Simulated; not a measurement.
# Te6Dy2Hf2Ag2, a composed functional: a self-consistent calculation at fixed positions

Program: an electronic-structure code (development build), plane waves with its own PAW datasets. The cell is a known structure type with other elements put in, then strained and with its atoms displaced. It was generated, and needn't be a real material.

## Input

Lengths are in Å, energies in eV and positions fractional. Keys for the starting density, mixing and convergence are left out.

```yaml
crystal:
  lattice:
    - [8.819512, 0.056302, -0.027931]
    - [0.026387, 4.116715, 0.021499]
    - [-3.933275, 0.026666, 9.877639]
  atoms:
    - { symbol: Te, position: [0.099217, 0.686235, 0.863458] }
    - { symbol: Te, position: [0.891915, 0.237218, 0.106252] }
    - { symbol: Dy, position: [0.735831, 0.205991, 0.724084] }
    - { symbol: Dy, position: [0.248975, 0.75777, 0.296145] }
    - { symbol: Te, position: [0.43521, 0.285611, 0.122943] }
    - { symbol: Te, position: [0.563626, 0.777939, 0.876974] }
    - { symbol: Hf, position: [0.691057, 0.760205, 0.158193] }
    - { symbol: Hf, position: [0.269749, 0.258521, 0.824685] }
    - { symbol: Te, position: [0.697159, 0.721871, 0.42208] }
    - { symbol: Te, position: [0.26138, 0.229939, 0.578117] }
    - { symbol: Ag, position: [0.074911, 0.790312, 0.59656] }
    - { symbol: Ag, position: [0.914504, 0.227959, 0.393196] }
kpoints:
  mp_grid: { grid: [3, 5, 2], shift: [0.5, 0.5, 0.5] }
magnetization:
  spin_polarized: false
scf:
  occupations: { method: fermi_dirac, width: 0.0636 }
  lower_state_search: "off"
hamiltonian:
  pseudopotentials: { kind: paw }
  xc: { exchange: { b88: 0.44, rpbe: 0.56 }, correlation: pbe }
basis:
  ecutwfc: 420
```

## Result

- Free energy: -109908.9563 eV per cell, -9159.0797 eV per atom (its zero depends on the PAW datasets)
- Energy extrapolated to zero smearing: -109908.4397 eV per cell
- Valence electrons: 226
- k-points at the start of the run: 15
- Spin: not polarised

Electrons near each atom are the smooth valence density's integral over a sphere (radii in Å: Te 1.40, Dy 1.40, Hf 1.40, Ag 1.40). The spheres may overlap, only waves up to 11 Å⁻¹ are summed, and the values aren't ionic charges.

| Atom | Electrons |
|---|---|
| Te 1 | 14.37 |
| Te 2 | 14.17 |
| Dy 3 | 17.80 |
| Dy 4 | 17.78 |
| Te 5 | 14.21 |
| Te 6 | 14.22 |
| Hf 7 | 23.93 |
| Hf 8 | 24.18 |
| Te 9 | 14.16 |
| Te 10 | 14.33 |
| Ag 11 | 18.19 |
| Ag 12 | 18.04 |

Long-wave Fourier components of the smooth valence density, as its integral over the cell times exp(-iG·r), in electrons:

| h k l | d, Å | Re | Im |
|---|---|---|---|
| 0 0 1 | 9.865 | 3.86 | 3.01 |
| 1 0 0 | 8.183 | 8.37 | -0.66 |
| 1 0 -1 | 7.913 | -60.9 | -0.70 |
| 1 0 1 | 5.388 | 3.93 | 10.6 |
| 1 0 -2 | 5.160 | -8.20 | 1.41 |
| 0 0 2 | 4.932 | -25.5 | 2.24 |
| 2 0 -1 | 4.405 | -14.0 | 6.31 |
| 0 1 0 | 4.116 | 6.18 | -0.78 |
| 2 0 0 | 4.091 | -47.3 | -15.7 |
| 2 0 -2 | 3.957 | 32.9 | 8.82 |
| 0 1 1 | 3.813 | 18.0 | 0.65 |
| 0 1 -1 | 3.785 | -32.5 | -5.12 |
| 1 1 0 | 3.701 | -10.3 | 0.04 |
| 1 0 2 | 3.663 | 28.5 | 7.35 |

This state isn't known to be the ground state.
